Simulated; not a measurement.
# Ni3Se2, a composed functional: a self-consistent calculation at fixed positions

Program: an electronic-structure code (development build), plane waves with its own PAW datasets. The cell is a known structure type with other elements put in, then strained and with its atoms displaced. It was generated, and needn't be a real material.

## Input

Lengths are in Å, energies in eV and positions fractional. Keys for the starting density, mixing and convergence are left out.

```yaml
crystal:
  lattice:
    - [4.338271, -0.112758, -0.069047]
    - [-0.135471, 4.274594, 0.00986]
    - [-0.091166, -0.012406, 4.27392]
  atoms:
    - { symbol: Ni, position: [0.518109, 0.254115, 0.782336], spin: 2.0 }
    - { symbol: Ni, position: [0.753492, 0.505301, 0.188802], spin: -2.0 }
    - { symbol: Ni, position: [0.21678, 0.732713, 0.49418], spin: 2.0 }
    - { symbol: Se, position: [0.221115, 0.265434, 0.289514] }
    - { symbol: Se, position: [0.728881, 0.742165, 0.743608] }
kpoints:
  mp_grid: { grid: [4, 4, 4], shift: [0, 0, 0] }
magnetization:
  spin_polarized: true
scf:
  occupations: { method: fermi_dirac }
hamiltonian:
  pseudopotentials: { kind: paw }
  xc:
    exchange: pbe
    correlation: pbe
    exx: [{ coeff: 0.175, omega: 0.737 }, { coeff: 0.056 }]
basis:
  ecutwfc: 420
```

## Result

- Free energy: -28455.6289 eV per cell, -5691.1258 eV per atom (its zero depends on the PAW datasets)
- Energy extrapolated to zero smearing: -28455.6018 eV per cell
- Valence electrons: 86
- k-points at the start of the run: 36
- Spin: collinear
- Total spin moment of the cell: about -0.5 μB

Electrons near each atom are the smooth valence density's integral over a sphere (radii in Å: Ni 1.38, Se 1.40). The spheres may overlap, only waves up to 11 Å⁻¹ are summed, and the values aren't ionic charges. The spin moments are the program's own, from other spheres that don't overlap.

| Atom | Electrons | Spin moment, μB |
|---|---|---|
| Ni 1 | 17.92 | -0.46 |
| Ni 2 | 18.06 | -0.36 |
| Ni 3 | 17.92 | 0.35 |
| Se 4 | 15.35 | -0.01 |
| Se 5 | 15.44 | 0.00 |

Long-wave Fourier components of the smooth valence density, as its integral over the cell times exp(-iG·r), in electrons:

| h k l | d, Å | Re | Im |
|---|---|---|---|
| 1 0 0 | 4.330 | -11.2 | 2.22 |
| 0 0 1 | 4.272 | -10.2 | 0.62 |
| 0 1 0 | 4.270 | -19.5 | 0.46 |
| 1 -1 0 | 3.132 | 6.87 | -25.1 |
| 1 0 -1 | 3.099 | 4.75 | 38.5 |
| 0 1 -1 | 3.023 | 3.57 | -26.8 |
| 0 1 1 | 3.017 | -10.5 | -1.13 |
| 1 0 1 | 2.986 | -16.2 | 3.99 |
| 1 1 0 | 2.956 | -7.21 | 1.30 |
| 1 -1 -1 | 2.557 | 7.26 | -6.59 |
| 1 -1 1 | 2.496 | 11.8 | -6.72 |
| 1 1 -1 | 2.462 | 13.2 | -7.50 |
| 1 1 1 | 2.401 | -30.4 | -3.95 |
| 2 0 0 | 2.165 | -26.5 | -11.8 |

This state isn't known to be the ground state.
